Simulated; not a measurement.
# BaPdO3, r2SCAN: a self-consistent calculation at fixed positions

Program: an electronic-structure code (development build), plane waves with its own PAW datasets. The cell is a known structure type with other elements put in, at an estimated volume. It was generated, and needn't be a real material.

## Input

Lengths are in Å, energies in eV and positions fractional. Keys for the starting density, mixing and convergence are left out.

```yaml
crystal:
  lattice:
    - [4.07886906, 0.0, 0.0]
    - [0.0, 4.07886906, 0.0]
    - [0.0, 0.0, 4.07886906]
  atoms:
    - { symbol: Ba, position: [0.5, 0.5, 0.5] }
    - { symbol: Pd, position: [0.0, 0.0, 0.0] }
    - { symbol: O, position: [0.0, 0.5, 0.0] }
    - { symbol: O, position: [0.5, 0.0, 0.0] }
    - { symbol: O, position: [0.0, 0.0, 0.5] }
kpoints:
  mp_grid: { grid: [5, 5, 5], shift: [0.5, 0.5, 0.5] }
magnetization:
  spin_polarized: false
scf:
  occupations: { method: fermi_dirac, width: 0.0534 }
  lower_state_search: "off"
hamiltonian:
  pseudopotentials: { kind: paw }
  xc: r2scan
basis:
  ecutwfc: 500
```

## Result

- Free energy: -14655.5137 eV per cell, -2931.1027 eV per atom (its zero depends on the PAW datasets)
- Energy extrapolated to zero smearing: -14655.4858 eV per cell
- Valence electrons: 46
- k-points at the start of the run: 10
- Spin: not polarised

Electrons near each atom are the smooth valence density's integral over a sphere (radii in Å: Ba 1.40, Pd 1.40, O 0.95). The spheres may overlap, only waves up to 11 Å⁻¹ are summed, and the values aren't ionic charges.

| Atom | Electrons |
|---|---|
| Ba 1 | 7.38 |
| Pd 2 | 17.60 |
| O 3 | 5.64 |
| O 4 | 5.64 |
| O 5 | 5.64 |

Long-wave Fourier components of the smooth valence density, as its integral over the cell times exp(-iG·r), in electrons:

| h k l | d, Å | Re | Im |
|---|---|---|---|
| 0 0 1 | 4.079 | 13.6 | 0.00 |
| 0 1 0 | 4.079 | 13.6 | 0.00 |
| 1 0 0 | 4.079 | 13.6 | 0.00 |
| 0 1 1 | 2.884 | 9.81 | 0.00 |
| 0 1 -1 | 2.884 | 9.81 | 0.00 |
| 1 0 1 | 2.884 | 9.81 | 0.00 |
| 1 0 -1 | 2.884 | 9.81 | 0.00 |
| 1 1 0 | 2.884 | 9.81 | 0.00 |
| 1 -1 0 | 2.884 | 9.81 | 0.00 |
| 1 1 1 | 2.355 | -3.76 | 0.00 |
| 1 1 -1 | 2.355 | -3.76 | 0.00 |
| 1 -1 1 | 2.355 | -3.76 | 0.00 |
| 1 -1 -1 | 2.355 | -3.76 | 0.00 |
| 0 0 2 | 2.039 | 17.8 | 0.00 |

This state isn't known to be the ground state.
